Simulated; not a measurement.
# V2Al2B2, a composed functional: a self-consistent calculation at fixed positions

Program: an electronic-structure code (development build), plane waves with its own PAW datasets. The cell is a known structure type with other elements put in, then strained and with its atoms displaced. It was generated, and needn't be a real material.

## Input

Lengths are in Å, energies in eV and positions fractional. Keys for the starting density, mixing and convergence are left out.

```yaml
crystal:
  lattice:
    - [3.065542, -0.003578, 0.001197]
    - [1.540541, -6.648409, 0.01752]
    - [-0.00116, 0.007549, -2.963715]
  atoms:
    - { symbol: V, position: [0.903419, 0.173947, 0.733976], spin: 2.0 }
    - { symbol: V, position: [0.068419, 0.835228, 0.274504], spin: -2.0 }
    - { symbol: Al, position: [0.273483, 0.39495, 0.279141] }
    - { symbol: Al, position: [0.74237, 0.587463, 0.750677] }
    - { symbol: B, position: [0.463613, 0.080464, 0.205212] }
    - { symbol: B, position: [0.517965, 0.922942, 0.696745] }
kpoints:
  mp_grid: { grid: [4, 2, 4], shift: [0, 0, 0] }
magnetization:
  spin_polarized: true
scf:
  occupations: { method: fermi_dirac }
hamiltonian:
  pseudopotentials: { kind: paw }
  xc: { exchange: pbe, correlation: pbe, exx: { coeff: 0.271 } }
basis:
  ecutwfc: 420
```

## Result

The hybrid ran on the mesh above. Its free energy and density were then corrected to a 6×3×6 mesh, by adding the change that a PBE run showed between the two meshes.

- Free energy: -7212.9742 eV per cell, -1202.1624 eV per atom (its zero depends on the PAW datasets)
- Valence electrons: 38
- k-points at the start of the run: 20
- Spin: collinear
- Total spin moment of the cell: about 0.2 μB

Electrons near each atom are the smooth valence density's integral over a sphere (radii in Å: V 1.40, Al 1.40, B 1.15). The spheres may overlap, only waves up to 11 Å⁻¹ are summed, and the values aren't ionic charges. The spin moments are the program's own, from other spheres that don't overlap.

| Atom | Electrons | Spin moment, μB |
|---|---|---|
| V 1 | 12.97 | 0.16 |
| V 2 | 12.93 | 0.05 |
| Al 3 | 2.92 | 0.00 |
| Al 4 | 2.75 | 0.00 |
| B 5 | 3.46 | -0.01 |
| B 6 | 3.45 | 0.00 |

Long-wave Fourier components of the smooth valence density, as its integral over the cell times exp(-iG·r), in electrons:

| h k l | d, Å | Re | Im |
|---|---|---|---|
| 0 1 0 | 6.646 | 12.3 | -0.58 |
| 0 2 0 | 3.323 | -7.16 | 0.59 |
| 1 1 0 | 2.989 | 11.0 | 0.73 |
| 1 0 0 | 2.986 | 11.6 | 1.13 |
| 0 0 1 | 2.964 | -2.35 | 0.05 |
| 0 1 -1 | 2.712 | -12.9 | -0.28 |
| 0 1 1 | 2.702 | 10.9 | -1.05 |
| 1 2 0 | 2.524 | -1.63 | -0.04 |
| 1 -1 0 | 2.518 | -1.59 | -0.16 |
| 0 2 -1 | 2.217 | -8.52 | -0.16 |
| 0 3 0 | 2.216 | -12.4 | 1.09 |
| 0 2 1 | 2.206 | 9.99 | -1.39 |
| 1 1 -1 | 2.106 | -7.66 | -0.54 |
| 1 0 1 | 2.104 | -7.16 | -0.51 |

This state isn't known to be the ground state.
